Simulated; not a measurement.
# CaAl2Ge2, r2SCAN: a self-consistent calculation at fixed positions

Program: an electronic-structure code (development build), plane waves with its own PAW datasets. The cell is strained, with displaced atoms. It was generated, and needn't be a real material.

## Input

Lengths are in Å, energies in eV and positions fractional. Keys for the starting density, mixing and convergence are left out.

```yaml
crystal:
  lattice:
    - [4.273065, 0.003339, 0.006487]
    - [-2.133641, 3.67866, -0.000726]
    - [0.011149, 0.004997, 7.287243]
  atoms:
    - { symbol: Ca, position: [0.986342, 0.961704, 0.024738] }
    - { symbol: Al, position: [0.302843, 0.674238, 0.610541] }
    - { symbol: Al, position: [0.648452, 0.382205, 0.384398] }
    - { symbol: Ge, position: [0.335636, 0.651077, 0.266051] }
    - { symbol: Ge, position: [0.733953, 0.334833, 0.725865] }
kpoints:
  mp_grid: { grid: [5, 5, 3], shift: [0.0, 0.0, 0.0] }
magnetization:
  spin_polarized: false
scf:
  occupations: { method: fermi_dirac }
  lower_state_search: "off"
hamiltonian:
  pseudopotentials: { kind: paw }
  xc: r2scan
basis:
  ecutwfc: 500
```

## Result

- Free energy: -11509.6484 eV per cell, -2301.9297 eV per atom (its zero depends on the PAW datasets)
- Energy extrapolated to zero smearing: -11509.6316 eV per cell
- Valence electrons: 44
- k-points at the start of the run: 38
- Spin: not polarised

Electrons near each atom are the smooth valence density's integral over a sphere (radii in Å: Ca 1.40, Al 1.40, Ge 1.40). The spheres may overlap, only waves up to 11 Å⁻¹ are summed, and the values aren't ionic charges.

| Atom | Electrons |
|---|---|
| Ca 1 | 8.36 |
| Al 2 | 2.15 |
| Al 3 | 2.11 |
| Ge 4 | 13.26 |
| Ge 5 | 13.20 |

Long-wave Fourier components of the smooth valence density, as its integral over the cell times exp(-iG·r), in electrons:

| h k l | d, Å | Re | Im |
|---|---|---|---|
| 0 0 1 | 7.287 | 1.91 | -1.48 |
| 1 0 0 | 3.698 | -1.09 | 1.94 |
| 1 -1 0 | 3.693 | -7.45 | 2.31 |
| 0 1 0 | 3.680 | -6.73 | 1.23 |
| 0 0 2 | 3.644 | -14.5 | -3.07 |
| 1 0 1 | 3.302 | -11.0 | 3.38 |
| 1 -1 1 | 3.297 | 22.4 | -6.12 |
| 1 0 -1 | 3.293 | 25.1 | -3.51 |
| 1 -1 -1 | 3.292 | -6.59 | 4.42 |
| 0 1 1 | 3.287 | 24.4 | 1.81 |
| 0 1 -1 | 3.283 | -8.85 | 1.80 |
| 1 0 2 | 2.600 | 13.9 | -2.81 |
| 1 -1 2 | 2.596 | 11.7 | -3.56 |
| 1 -1 -2 | 2.591 | 18.0 | -3.76 |

This state isn't known to be the ground state.
